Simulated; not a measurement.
# Se4Tl3, a composed functional: a self-consistent calculation at fixed positions

Program: an electronic-structure code (development build), plane waves with its own PAW datasets. The cell is a crystal's, with a point defect. It was generated, and needn't be a real material.

## Input

Lengths are in Å, energies in eV and positions fractional. Keys for the starting density, mixing and convergence are left out.

```yaml
crystal:
  lattice:
    - [-4.005208, 4.045856, 4.129128]
    - [4.028569, -4.054941, 4.161575]
    - [4.033205, 4.082938, -4.138214]
  atoms:
    - { symbol: Se, position: [0.357228, 0.358077, 0.386974] }
    - { symbol: Se, position: [0.647178, 0.0249, 0.038779] }
    - { symbol: Se, position: [0.004723, 0.983755, 0.635742] }
    - { symbol: Se, position: [0.001248, 0.614963, 0.005186] }
    - { symbol: Tl, position: [0.00559, 0.493971, 0.501998] }
    - { symbol: Tl, position: [0.488017, 0.021131, 0.471978] }
    - { symbol: Tl, position: [0.47609, 0.503411, 0.979605] }
kpoints:
  mp_grid: { grid: [3, 3, 3], shift: [0.0, 0.0, 0.0] }
magnetization:
  spin_polarized: false
scf:
  occupations: { method: fermi_dirac, width: 0.0297 }
  lower_state_search: "off"
hamiltonian:
  pseudopotentials: { kind: paw }
  xc: { exchange: { b88: 0.88, rpbe: 0.12 }, correlation: pbesol }
total_charge: 2
basis:
  ecutwfc: 420
```

## Result

- Free energy: -56448.2937 eV per cell, -8064.0420 eV per atom (its zero depends on the PAW datasets)
- Energy extrapolated to zero smearing: -56448.2666 eV per cell
- Valence electrons: 101
- k-points at the start of the run: 14
- Spin: not polarised

Electrons near each atom are the smooth valence density's integral over a sphere (radii in Å: Se 1.40, Tl 1.40). The spheres may overlap, only waves up to 11 Å⁻¹ are summed, and the values aren't ionic charges.

| Atom | Electrons |
|---|---|
| Se 1 | 14.48 |
| Se 2 | 14.44 |
| Se 3 | 14.42 |
| Se 4 | 14.45 |
| Tl 5 | 10.99 |
| Tl 6 | 11.01 |
| Tl 7 | 11.01 |

Long-wave Fourier components of the smooth valence density, as its integral over the cell times exp(-iG·r), in electrons:

| h k l | d, Å | Re | Im |
|---|---|---|---|
| 0 1 -1 | 5.811 | -1.00 | 6.59 |
| 1 0 0 | 5.798 | 0.57 | -3.03 |
| 0 1 0 | 5.796 | -2.05 | -3.99 |
| 1 0 -1 | 5.763 | -3.11 | 0.46 |
| 0 0 1 | 5.744 | -2.57 | -2.81 |
| 1 -1 0 | 5.704 | -3.05 | -0.82 |
| 1 1 -1 | 4.145 | -5.28 | -5.68 |
| 1 -1 1 | 4.064 | -7.54 | 10.2 |
| 1 -1 -1 | 4.031 | -12.8 | -2.28 |
| 1 1 0 | 3.365 | -12.8 | 31.4 |
| 0 2 -1 | 3.362 | -4.87 | -31.0 |
| 1 1 -2 | 3.357 | -17.3 | 30.8 |
| 2 0 -1 | 3.344 | -10.1 | -27.7 |
| 1 0 1 | 3.333 | -8.28 | 30.5 |

This state isn't known to be the ground state.
